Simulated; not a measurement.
# Ga3Ag3Dy3, PBE: a self-consistent calculation at fixed positions

Program: an electronic-structure code (development build), plane waves with its own PAW datasets. The cell is a known structure type with other elements put in, then strained and with its atoms displaced. It was generated, and needn't be a real material.

## Input

Lengths are in Å, energies in eV and positions fractional. Keys for the starting density, mixing and convergence are left out.

```yaml
crystal:
  lattice:
    - [3.57591, 6.269383, -0.059498]
    - [-3.272876, 6.094426, -0.084092]
    - [0.014523, -0.048955, 4.147248]
  atoms:
    - { symbol: Ga, position: [0.051085, 0.953311, 0.980207] }
    - { symbol: Ag, position: [0.269131, 0.736046, 0.508139] }
    - { symbol: Ag, position: [0.759367, 0.017886, 0.615153] }
    - { symbol: Ag, position: [0.016128, 0.253756, 0.559867] }
    - { symbol: Dy, position: [0.574425, 0.445552, 0.052511] }
    - { symbol: Dy, position: [0.466613, 0.978338, 0.012583] }
    - { symbol: Dy, position: [0.000406, 0.608922, 0.020985] }
    - { symbol: Ga, position: [0.335158, 0.322015, 0.465777] }
    - { symbol: Ga, position: [0.65741, 0.676494, 0.498139] }
kpoints:
  mp_grid: { grid: [3, 3, 4], shift: [0.0, 0.0, 0.0] }
magnetization:
  spin_polarized: false
scf:
  occupations: { method: fermi_dirac }
  lower_state_search: "off"
hamiltonian:
  pseudopotentials: { kind: paw }
  xc: pbe
basis:
  ecutwfc: 420
```

## Result

- Free energy: -65928.1309 eV per cell, -7325.3479 eV per atom (its zero depends on the PAW datasets)
- Energy extrapolated to zero smearing: -65927.0125 eV per cell
- Valence electrons: 156
- k-points at the start of the run: 19
- Spin: not polarised

Electrons near each atom are the smooth valence density's integral over a sphere (radii in Å: Ga 1.40, Ag 1.40, Dy 1.40). The spheres may overlap, only waves up to 11 Å⁻¹ are summed, and the values aren't ionic charges.

| Atom | Electrons |
|---|---|
| Ga 1 | 12.35 |
| Ag 2 | 18.36 |
| Ag 3 | 18.26 |
| Ag 4 | 18.16 |
| Dy 5 | 18.00 |
| Dy 6 | 18.06 |
| Dy 7 | 18.05 |
| Ga 8 | 12.25 |
| Ga 9 | 12.36 |

Long-wave Fourier components of the smooth valence density, as the integral over the cell of the density times exp(-iG·r), in electrons:

| h k l | d, Å | Re | Im |
|---|---|---|---|
| 1 1 0 | 6.175 | 4.50 | 1.62 |
| 1 0 0 | 6.117 | -0.65 | -1.42 |
| 0 1 0 | 5.862 | 3.19 | 8.87 |
| 0 0 1 | 4.146 | -6.07 | 7.10 |
| 2 1 0 | 3.608 | -0.41 | -2.44 |
| 1 1 -1 | 3.481 | -2.68 | 3.63 |
| 1 2 0 | 3.452 | -4.76 | 9.40 |
| 1 0 -1 | 3.439 | 3.72 | -6.43 |
| 1 0 1 | 3.425 | -11.2 | 15.7 |
| 1 -1 0 | 3.421 | -0.65 | 5.39 |
| 0 1 -1 | 3.414 | -3.31 | -6.50 |
| 1 1 1 | 3.405 | -6.68 | 7.64 |
| 0 1 1 | 3.357 | 2.80 | 24.4 |
| 2 2 0 | 3.087 | 14.1 | -1.83 |

This state isn't known to be the ground state. Spin polarisation was switched off, and a magnetic state may lie much lower.
